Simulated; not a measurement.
# Nd2NO3Al, PBE: a self-consistent calculation at fixed positions

Program: an electronic-structure code (development build), plane waves with its own PAW datasets. The cell is disordered. It was generated, and needn't be a real material.

## Input

Lengths are in Å, energies in eV and positions fractional. Keys for the starting density, mixing and convergence are left out.

```yaml
crystal:
  lattice:
    - [4.700104, -0.463715, -0.079627]
    - [0.062048, 5.121445, -0.223416]
    - [-0.345322, 0.547439, 4.083392]
  atoms:
    - { symbol: Nd, position: [0.807291, 0.926242, 0.948977] }
    - { symbol: "N", position: [0.727695, 0.431577, 0.879567] }
    - { symbol: O, position: [0.294864, 0.914327, 0.573857] }
    - { symbol: O, position: [0.361091, 0.096921, 0.236304] }
    - { symbol: Al, position: [0.540599, 0.65352, 0.446416] }
    - { symbol: O, position: [0.388336, 0.342895, 0.951591] }
    - { symbol: Nd, position: [0.021193, 0.389598, 0.422414] }
kpoints:
  mp_grid: { grid: [4, 4, 5], shift: [0.0, 0.5, 0.0] }
magnetization:
  spin_polarized: false
scf:
  occupations: { method: cold, width: 0.024 }
  lower_state_search: "off"
hamiltonian:
  pseudopotentials: { kind: paw }
  xc: pbe
basis:
  ecutwfc: 420
```

## Result

- Free energy: -17277.4758 eV per cell, -2468.2108 eV per atom (its zero depends on the PAW datasets)
- Energy extrapolated to zero smearing: -17277.4758 eV per cell
- Valence electrons: 54
- k-points at the start of the run: 40
- Spin: not polarised

Electrons near each atom are the smooth valence density's integral over a sphere (radii in Å: Nd 1.40, N 1.02, O 0.95, Al 1.40). The spheres may overlap, only waves up to 11 Å⁻¹ are summed, and the values aren't ionic charges.

| Atom | Electrons |
|---|---|
| Nd 1 | 11.66 |
| N 2 | 4.75 |
| O 3 | 5.58 |
| O 4 | 5.55 |
| Al 5 | 2.54 |
| O 6 | 5.54 |
| Nd 7 | 11.72 |

Long-wave Fourier components of the smooth valence density, as its integral over the cell times exp(-iG·r), in electrons:

| h k l | d, Å | Re | Im |
|---|---|---|---|
| 0 1 0 | 5.092 | 2.40 | -7.17 |
| 1 0 0 | 4.680 | 2.32 | 0.11 |
| 0 0 1 | 4.095 | 3.00 | -0.25 |
| 1 -1 0 | 3.584 | 0.75 | -1.17 |
| 0 1 1 | 3.322 | -0.92 | -0.47 |
| 1 1 0 | 3.322 | -8.82 | -1.54 |
| 1 0 -1 | 3.258 | -0.61 | 11.8 |
| 0 1 -1 | 3.074 | 7.15 | -0.39 |
| 1 0 1 | 2.932 | -10.6 | 8.27 |
| 1 -1 -1 | 2.901 | 13.2 | -4.14 |
| 1 1 -1 | 2.610 | 4.75 | 5.73 |
| 1 1 1 | 2.551 | 1.03 | 19.5 |
| 0 2 0 | 2.546 | 7.52 | 14.6 |
| 1 -1 1 | 2.531 | 12.2 | 1.21 |

This state isn't known to be the ground state.
